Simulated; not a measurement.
# DyBr6LiAs2, PBE: a self-consistent calculation at fixed positions

Program: an electronic-structure code (development build), plane waves with its own PAW datasets. The cell is a known structure type with other elements put in, at an estimated volume. It was generated, and needn't be a real material.

## Input

Lengths are in Å, energies in eV and positions fractional. Keys for the starting density, mixing and convergence are left out.

```yaml
crystal:
  lattice:
    - [0.0, 7.4139277, 0.0]
    - [7.4139277, 0.0, 0.0]
    - [3.70696435, 3.70696435, -5.31175794]
  atoms:
    - { symbol: Dy, position: [0.0, 0.0, 0.0], spin: 5.0 }
    - { symbol: Br, position: [0.2501, 0.2501, 0.4998] }
    - { symbol: Br, position: [0.7499, 0.7499, 0.5002] }
    - { symbol: Li, position: [0.5, 0.5, 0.0] }
    - { symbol: Br, position: [0.2507, 0.2507, 0.0] }
    - { symbol: Br, position: [0.2507, 0.7493, 0.0] }
    - { symbol: Br, position: [0.7493, 0.7493, 0.0] }
    - { symbol: Br, position: [0.7493, 0.2507, 0.0] }
    - { symbol: As, position: [0.75, 0.25, 0.5] }
    - { symbol: As, position: [0.25, 0.75, 0.5] }
kpoints:
  mp_grid: { grid: [3, 3, 4], shift: [0.5, 0.5, 0.0] }
magnetization:
  spin_polarized: true
scf:
  occupations: { method: gaussian, width: 0.0864 }
hamiltonian:
  pseudopotentials: { kind: paw }
  xc: pbe
basis:
  ecutwfc: 420
```

## Result

- Free energy: -37225.8672 eV per cell, -3722.5867 eV per atom (its zero depends on the PAW datasets)
- Energy extrapolated to zero smearing: -37225.8426 eV per cell
- Valence electrons: 95
- k-points at the start of the run: 19 (the crystal's symmetry wasn't imposed)
- Spin: collinear
- Total spin moment of the cell: about 1.0 μB

Electrons near each atom are the smooth valence density's integral over a sphere (radii in Å: Dy 1.40, Br 1.40, Li 1.40, As 1.40). The spheres may overlap, only waves up to 11 Å⁻¹ are summed, and the values aren't ionic charges. The spin moments are the program's own, from other spheres that don't overlap.

| Atom | Electrons | Spin moment, μB |
|---|---|---|
| Dy 1 | 17.95 | 4.87 |
| Br 2 | 6.10 | 0.02 |
| Br 3 | 6.10 | 0.02 |
| Li 4 | 2.69 | 0.00 |
| Br 5 | 6.12 | 0.02 |
| Br 6 | 6.12 | 0.02 |
| Br 7 | 6.12 | 0.02 |
| Br 8 | 6.12 | 0.02 |
| As 9 | 13.29 | -1.72 |
| As 10 | 13.29 | -1.72 |

Long-wave Fourier components of the smooth valence density, as its integral over the cell times exp(-iG·r), in electrons:

| h k l | d, Å | Re | Im |
|---|---|---|---|
| 0 1 1 | 6.080 | 14.7 | 0.00 |
| 1 0 1 | 6.080 | 14.7 | 0.00 |
| 0 1 0 | 6.080 | 14.7 | 0.00 |
| 1 0 0 | 6.080 | 14.7 | 0.00 |
| 0 0 1 | 5.312 | 4.06 | 0.00 |
| 1 -1 0 | 5.242 | 3.97 | 0.00 |
| 1 1 1 | 5.242 | 3.98 | 0.00 |
| 1 1 2 | 3.731 | 30.6 | 0.00 |
| 1 -1 1 | 3.731 | 30.6 | 0.00 |
| 1 -1 -1 | 3.731 | 30.6 | 0.00 |
| 1 1 0 | 3.731 | 30.6 | 0.00 |
| 0 2 1 | 3.707 | 30.6 | 0.00 |
| 2 0 1 | 3.707 | 30.6 | 0.00 |
| 0 1 2 | 3.195 | 11.1 | 0.00 |

This state isn't known to be the ground state. An open f shell has many self-consistent states, and a run often ends in a higher one.
